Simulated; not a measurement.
# Li4Zn2Sn2Se8, PBE: a self-consistent calculation at fixed positions

Program: an electronic-structure code (development build), plane waves with its own PAW datasets. The cell is a slab in vacuum. It was generated, and needn't be a real material.

## Input

Lengths are in Å, energies in eV and positions fractional. Keys for the starting density, mixing and convergence are left out.

```yaml
crystal:
  lattice:
    - [6.668911, 0.0, 0.0]
    - [-0.08706, 10.232574, 0.0]
    - [0.0, 0.0, 12.106501]
  atoms:
    - { symbol: Li, position: [0.123991, 0.03005, 0.337281] }
    - { symbol: Li, position: [0.79554, 0.533176, 0.347077] }
    - { symbol: Li, position: [0.648441, 0.881306, 0.228548] }
    - { symbol: Li, position: [0.288791, 0.392878, 0.228566] }
    - { symbol: Zn, position: [0.695598, 0.588221, 0.02777] }
    - { symbol: Zn, position: [0.33826, 0.098426, 0.031168] }
    - { symbol: Sn, position: [0.807556, 0.230687, 0.124431] }
    - { symbol: Sn, position: [0.167421, 0.750147, 0.130286] }
    - { symbol: Se, position: [0.780728, 0.998368, 0.398897] }
    - { symbol: Se, position: [0.11849, 0.493452, 0.395341] }
    - { symbol: Se, position: [0.338908, 0.535132, 0.080733] }
    - { symbol: Se, position: [0.650652, 0.048241, 0.072642] }
    - { symbol: Se, position: [0.823435, 0.686794, 0.181455] }
    - { symbol: Se, position: [0.154451, 0.18494, 0.178143] }
    - { symbol: Se, position: [0.656486, 0.341291, 0.285368] }
    - { symbol: Se, position: [0.307473, 0.826636, 0.300654] }
kpoints:
  mp_grid: { grid: [3, 2, 1], shift: [0.5, 0.0, 0.0] }
magnetization:
  spin_polarized: false
scf:
  occupations: { method: fermi_dirac }
  lower_state_search: "off"
hamiltonian:
  pseudopotentials: { kind: paw }
  xc: pbe
basis:
  ecutwfc: 420
```

## Result

- Free energy: -63259.1922 eV per cell, -3953.6995 eV per atom (its zero depends on the PAW datasets)
- Energy extrapolated to zero smearing: -63258.9774 eV per cell
- Valence electrons: 192
- k-points at the start of the run: 4
- Spin: not polarised

Electrons near each atom are the smooth valence density's integral over a sphere (radii in Å: Li 1.40, Zn 1.40, Sn 1.40, Se 1.40). The spheres may overlap, only waves up to 11 Å⁻¹ are summed, and the values aren't ionic charges.

| Atom | Electrons |
|---|---|
| Li 1 | 2.78 |
| Li 2 | 3.00 |
| Li 3 | 2.93 |
| Li 4 | 3.01 |
| Zn 5 | 11.07 |
| Zn 6 | 11.25 |
| Sn 7 | 12.53 |
| Sn 8 | 12.37 |
| Se 9 | 14.77 |
| Se 10 | 14.80 |
| Se 11 | 15.02 |
| Se 12 | 15.37 |
| Se 13 | 15.17 |
| Se 14 | 15.15 |
| Se 15 | 14.97 |
| Se 16 | 15.04 |

Long-wave Fourier components of the smooth valence density, as the integral over the cell of the density times exp(-iG·r), in electrons:

| h k l | d, Å | Re | Im |
|---|---|---|---|
| 0 0 1 | 12.107 | 46.5 | -125 |
| 0 1 0 | 10.233 | -0.36 | -1.17 |
| 0 1 1 | 7.815 | 0.52 | -2.05 |
| 0 1 -1 | 7.815 | 0.11 | -4.35 |
| 1 0 0 | 6.669 | 0.22 | 5.42 |
| 0 0 2 | 6.053 | -6.20 | -31.8 |
| 1 0 1 | 5.841 | -17.0 | -7.48 |
| 1 0 -1 | 5.841 | -20.8 | 5.83 |
| 1 -1 0 | 5.609 | -18.0 | 6.18 |
| 1 1 0 | 5.565 | 5.48 | 12.8 |
| 0 1 2 | 5.210 | -0.63 | -2.61 |
| 0 1 -2 | 5.210 | 5.89 | -1.79 |
| 0 2 0 | 5.116 | 10.0 | -26.7 |
| 1 -1 1 | 5.089 | 9.25 | 0.14 |

This state isn't known to be the ground state.
